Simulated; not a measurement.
# ZrK2Si2O6, r2SCAN: a self-consistent calculation at fixed positions

Program: an electronic-structure code (development build), plane waves with its own PAW datasets. The cell is a known structure type with other elements put in, then strained and with its atoms displaced. It was generated, and needn't be a real material.

## Input

Lengths are in Å, energies in eV and positions fractional. Keys for the starting density, mixing and convergence are left out.

```yaml
crystal:
  lattice:
    - [2.749134, 4.797392, 0.039395]
    - [-2.692952, 4.764956, -0.050174]
    - [0.080274, -3.194328, 6.113875]
  atoms:
    - { symbol: Zr, position: [0.001793, 0.004028, 0.995237] }
    - { symbol: K, position: [0.221513, 0.201622, 0.619486] }
    - { symbol: K, position: [0.786905, 0.783938, 0.357665] }
    - { symbol: Si, position: [0.392896, 0.420065, 0.21661] }
    - { symbol: Si, position: [0.607768, 0.5798, 0.781462] }
    - { symbol: O, position: [0.258309, 0.252296, 0.213527] }
    - { symbol: O, position: [0.712421, 0.25592, 0.217037] }
    - { symbol: O, position: [0.248622, 0.706204, 0.224849] }
    - { symbol: O, position: [0.299702, 0.752859, 0.779857] }
    - { symbol: O, position: [0.749779, 0.759299, 0.800496] }
    - { symbol: O, position: [0.767235, 0.279526, 0.789805] }
kpoints:
  mp_grid: { grid: [4, 4, 3], shift: [0.0, 0.0, 0.5] }
magnetization:
  spin_polarized: false
scf:
  occupations: { method: fermi_dirac }
  lower_state_search: "off"
hamiltonian:
  pseudopotentials: { kind: paw }
  xc: r2scan
basis:
  ecutwfc: 500
```

## Result

- Free energy: -11976.1035 eV per cell, -1088.7367 eV per atom (its zero depends on the PAW datasets)
- Energy extrapolated to zero smearing: -11976.0522 eV per cell
- Valence electrons: 74
- k-points at the start of the run: 26
- Spin: not polarised

Electrons near each atom are the smooth valence density's integral over a sphere (radii in Å: Zr 1.40, K 1.40, Si 1.40, O 0.95). The spheres may overlap, only waves up to 11 Å⁻¹ are summed, and the values aren't ionic charges.

| Atom | Electrons |
|---|---|
| Zr 1 | 10.10 |
| K 2 | 7.85 |
| K 3 | 7.86 |
| Si 4 | 9.42 |
| Si 5 | 8.83 |
| O 6 | 6.01 |
| O 7 | 5.94 |
| O 8 | 6.10 |
| O 9 | 5.98 |
| O 10 | 5.98 |
| O 11 | 6.04 |

Long-wave Fourier components of the smooth valence density, as its integral over the cell times exp(-iG·r), in electrons:

| h k l | d, Å | Re | Im |
|---|---|---|---|
| 0 0 1 | 6.108 | 8.04 | -0.69 |
| 1 0 0 | 4.631 | 5.04 | -0.10 |
| 1 1 -1 | 4.629 | 3.80 | -0.60 |
| 0 1 0 | 4.524 | 5.53 | -0.18 |
| 0 1 -1 | 4.236 | 7.95 | -1.42 |
| 1 1 0 | 4.234 | 7.84 | -0.56 |
| 1 0 -1 | 4.172 | 8.80 | 1.37 |
| 1 0 1 | 3.344 | 1.02 | 1.67 |
| 1 1 -2 | 3.312 | -0.48 | -1.09 |
| 0 1 1 | 3.235 | 0.83 | 1.60 |
| 0 0 2 | 3.054 | -21.5 | 1.52 |
| 0 1 -2 | 2.933 | 23.2 | -1.66 |
| 1 1 1 | 2.905 | 22.3 | 0.63 |
| 1 0 -2 | 2.865 | 23.0 | -1.47 |

This state isn't known to be the ground state.
